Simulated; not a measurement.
# K2AlI5, Hartree-Fock: a self-consistent calculation at fixed positions

Program: an electronic-structure code (development build), plane waves with its own PAW datasets. The cell is a known structure type with other elements put in, at an estimated volume. It was generated, and needn't be a real material.

## Input

Lengths are in Å, energies in eV and positions fractional. Keys for the starting density, mixing and convergence are left out.

```yaml
crystal:
  lattice:
    - [7.77821, 0.0, 0.0]
    - [0.0, 7.77821, 0.0]
    - [0.0, 0.0, 4.823403]
  atoms:
    - { symbol: K, position: [0.0, 0.5, 0.5] }
    - { symbol: K, position: [0.5, 0.0, 0.5] }
    - { symbol: Al, position: [0.0, 0.0, 0.0] }
    - { symbol: I, position: [0.0, 0.0, 0.5] }
    - { symbol: I, position: [0.219, 0.219, 0.0] }
    - { symbol: I, position: [0.781, 0.219, 0.0] }
    - { symbol: I, position: [0.781, 0.781, 0.0] }
    - { symbol: I, position: [0.219, 0.781, 0.0] }
kpoints:
  mp_grid: { grid: [2, 2, 2], shift: [0, 0, 0] }
magnetization:
  spin_polarized: false
scf:
  occupations: { method: fermi_dirac }
hamiltonian:
  pseudopotentials: { kind: paw }
  xc: hf
basis:
  ecutwfc: 420
```

## Result

The hybrid ran on the mesh above. Its free energy and density were then corrected to a 3×3×4 mesh, by adding the change that a PBE run showed between the two meshes.

- Free energy: -40826.4287 eV per cell, -5103.3036 eV per atom (its zero depends on the PAW datasets)
- Valence electrons: 106
- k-points at the start of the run: 6
- Spin: not polarised

Electrons near each atom are the smooth valence density's integral over a sphere (radii in Å: K 1.40, Al 1.40, I 1.40). The spheres may overlap, only waves up to 11 Å⁻¹ are summed, and the values aren't ionic charges.

| Atom | Electrons |
|---|---|
| K 1 | 7.79 |
| K 2 | 7.79 |
| Al 3 | 3.16 |
| I 4 | 15.52 |
| I 5 | 15.32 |
| I 6 | 15.32 |
| I 7 | 15.32 |
| I 8 | 15.32 |

Long-wave Fourier components of the smooth valence density, as its integral over the cell times exp(-iG·r), in electrons:

| h k l | d, Å | Re | Im |
|---|---|---|---|
| 0 1 0 | 7.778 | 29.9 | 0.00 |
| 1 0 0 | 7.778 | 29.9 | 0.00 |
| 1 1 0 | 5.500 | 3.79 | 0.00 |
| 1 -1 0 | 5.500 | 3.79 | 0.00 |
| 0 0 1 | 4.823 | 29.0 | 0.00 |
| 0 1 1 | 4.099 | -1.76 | 0.00 |
| 0 1 -1 | 4.099 | -1.76 | 0.00 |
| 1 0 1 | 4.099 | -1.76 | 0.00 |
| 1 0 -1 | 4.099 | -1.76 | 0.00 |
| 0 2 0 | 3.889 | -20.1 | 0.00 |
| 2 0 0 | 3.889 | -20.1 | 0.00 |
| 1 1 1 | 3.626 | 2.41 | 0.00 |
| 1 1 -1 | 3.626 | 2.41 | 0.00 |
| 1 -1 1 | 3.626 | 2.41 | 0.00 |

This state isn't known to be the ground state.
